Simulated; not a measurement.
# Sn4Ge4, a composed functional: a self-consistent calculation at fixed positions

Program: an electronic-structure code (development build), plane waves with its own PAW datasets. The cell is a known structure type with other elements put in, at an estimated volume. It was generated, and needn't be a real material.

## Input

Lengths are in Å, energies in eV and positions fractional. Keys for the starting density, mixing and convergence are left out.

```yaml
crystal:
  lattice:
    - [5.690565, 0.0, 0.0]
    - [0.06158, 5.690231, 0.0]
    - [0.06158, 0.060911, 5.689905]
  atoms:
    - { symbol: Sn, position: [0.0, 0.0, 0.0] }
    - { symbol: Sn, position: [0.5, 0.5, 0.0] }
    - { symbol: Sn, position: [0.0, 0.5, 0.5] }
    - { symbol: Sn, position: [0.5, 0.0, 0.5] }
    - { symbol: Ge, position: [0.5, 0.5, 0.5] }
    - { symbol: Ge, position: [0.0, 0.0, 0.5] }
    - { symbol: Ge, position: [0.5, 0.0, 0.0] }
    - { symbol: Ge, position: [0.0, 0.5, 0.0] }
kpoints:
  mp_grid: { grid: [3, 3, 3], shift: [0.0, 0.0, 0.0] }
magnetization:
  spin_polarized: false
scf:
  occupations: { method: gaussian, width: 0.1208 }
  lower_state_search: "off"
hamiltonian:
  pseudopotentials: { kind: paw }
  xc: { exchange: slater, correlation: lda }
basis:
  ecutwfc: 420
```

## Result

- Free energy: -40379.9631 eV per cell, -5047.4954 eV per atom (its zero depends on the PAW datasets)
- Energy extrapolated to zero smearing: -40379.9390 eV per cell
- Valence electrons: 112
- k-points at the start of the run: 6
- Spin: not polarised

Electrons near each atom are the smooth valence density's integral over a sphere (radii in Å: Sn 1.40, Ge 1.40). The spheres may overlap, only waves up to 11 Å⁻¹ are summed, and the values aren't ionic charges.

| Atom | Electrons |
|---|---|
| Sn 1 | 12.22 |
| Sn 2 | 12.22 |
| Sn 3 | 12.22 |
| Sn 4 | 12.22 |
| Ge 5 | 12.81 |
| Ge 6 | 12.81 |
| Ge 7 | 12.81 |
| Ge 8 | 12.81 |

Long-wave Fourier components of the smooth valence density, as its integral over the cell times exp(-iG·r), in electrons:

| h k l | d, Å | Re | Im |
|---|---|---|---|
| 1 1 1 | 3.321 | -5.49 | 0.00 |
| 1 1 -1 | 3.273 | -5.58 | 0.00 |
| 1 -1 1 | 3.273 | -5.58 | 0.00 |
| 1 -1 -1 | 3.273 | -5.58 | 0.00 |
| 2 0 0 | 2.845 | 68.3 | 0.00 |
| 0 0 2 | 2.845 | 68.3 | 0.00 |
| 0 2 0 | 2.845 | 68.3 | 0.00 |
| 0 2 2 | 2.022 | 50.5 | 0.00 |
| 2 0 2 | 2.022 | 50.5 | 0.00 |
| 2 2 0 | 2.022 | 50.5 | 0.00 |
| 0 2 -2 | 2.001 | 49.9 | 0.00 |
| 2 0 -2 | 2.001 | 49.9 | 0.00 |
| 2 -2 0 | 2.001 | 49.9 | 0.00 |

This state isn't known to be the ground state.
